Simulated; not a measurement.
# Ni2SmP2, r2SCAN: a self-consistent calculation at fixed positions

Program: an electronic-structure code (development build), plane waves with its own PAW datasets. The cell is strained, with displaced atoms. It was generated, and needn't be a real material.

## Input

Lengths are in Å, energies in eV and positions fractional. Keys for the starting density, mixing and convergence are left out.

```yaml
crystal:
  lattice:
    - [-0.033325, 3.841601, -0.021971]
    - [3.917348, -0.033325, -0.008785]
    - [1.95255, 1.930495, -4.78503]
  atoms:
    - { symbol: Ni, position: [0.808971, 0.269181, 0.487512] }
    - { symbol: Ni, position: [0.255785, 0.741048, 0.538055] }
    - { symbol: Sm, position: [0.995073, 0.944117, 0.024715] }
    - { symbol: P, position: [0.345006, 0.361733, 0.257997] }
    - { symbol: P, position: [0.590107, 0.62356, 0.784957] }
kpoints:
  mp_grid: { grid: [5, 5, 4], shift: [0.0, 0.5, 0.0] }
magnetization:
  spin_polarized: false
scf:
  occupations: { method: fermi_dirac, width: 0.1344 }
  lower_state_search: standard
hamiltonian:
  pseudopotentials: { kind: paw }
  xc: r2scan
basis:
  ecutwfc: 500
```

## Result

- Free energy: -21466.5726 eV per cell, -4293.3145 eV per atom (its zero depends on the PAW datasets)
- Energy extrapolated to zero smearing: -21466.4068 eV per cell
- Valence electrons: 62
- k-points at the start of the run: 51
- Spin: not polarised

Electrons near each atom are the smooth valence density's integral over a sphere (radii in Å: Ni 1.38, Sm 1.40, P 1.39). The spheres may overlap, only waves up to 11 Å⁻¹ are summed, and the values aren't ionic charges.

| Atom | Electrons |
|---|---|
| Ni 1 | 18.27 |
| Ni 2 | 18.13 |
| Sm 3 | 13.87 |
| P 4 | 5.44 |
| P 5 | 5.11 |

Long-wave Fourier components of the smooth valence density, as the integral over the cell of the density times exp(-iG·r), in electrons:

| h k l | d, Å | Re | Im |
|---|---|---|---|
| 0 0 1 | 4.769 | -18.9 | 0.56 |
| 0 1 1 | 3.629 | 4.02 | 2.61 |
| 0 1 0 | 3.618 | 3.57 | 3.48 |
| 1 0 1 | 3.577 | 6.13 | -1.45 |
| 1 0 0 | 3.549 | 11.5 | -1.40 |
| 1 -1 0 | 2.766 | -15.4 | 2.49 |
| 1 1 1 | 2.719 | -14.3 | 10.2 |
| 0 1 2 | 2.474 | 13.6 | -1.05 |
| 0 1 -1 | 2.463 | 13.5 | 3.90 |
| 1 0 2 | 2.463 | 4.40 | -0.67 |
| 1 0 -1 | 2.436 | 0.08 | 2.67 |
| 1 -1 1 | 2.398 | 29.2 | -9.06 |
| 1 -1 -1 | 2.388 | 30.0 | -3.19 |
| 0 0 2 | 2.385 | 26.9 | -5.11 |

This state isn't known to be the ground state. Spin polarisation was switched off, and a magnetic state may lie much lower.
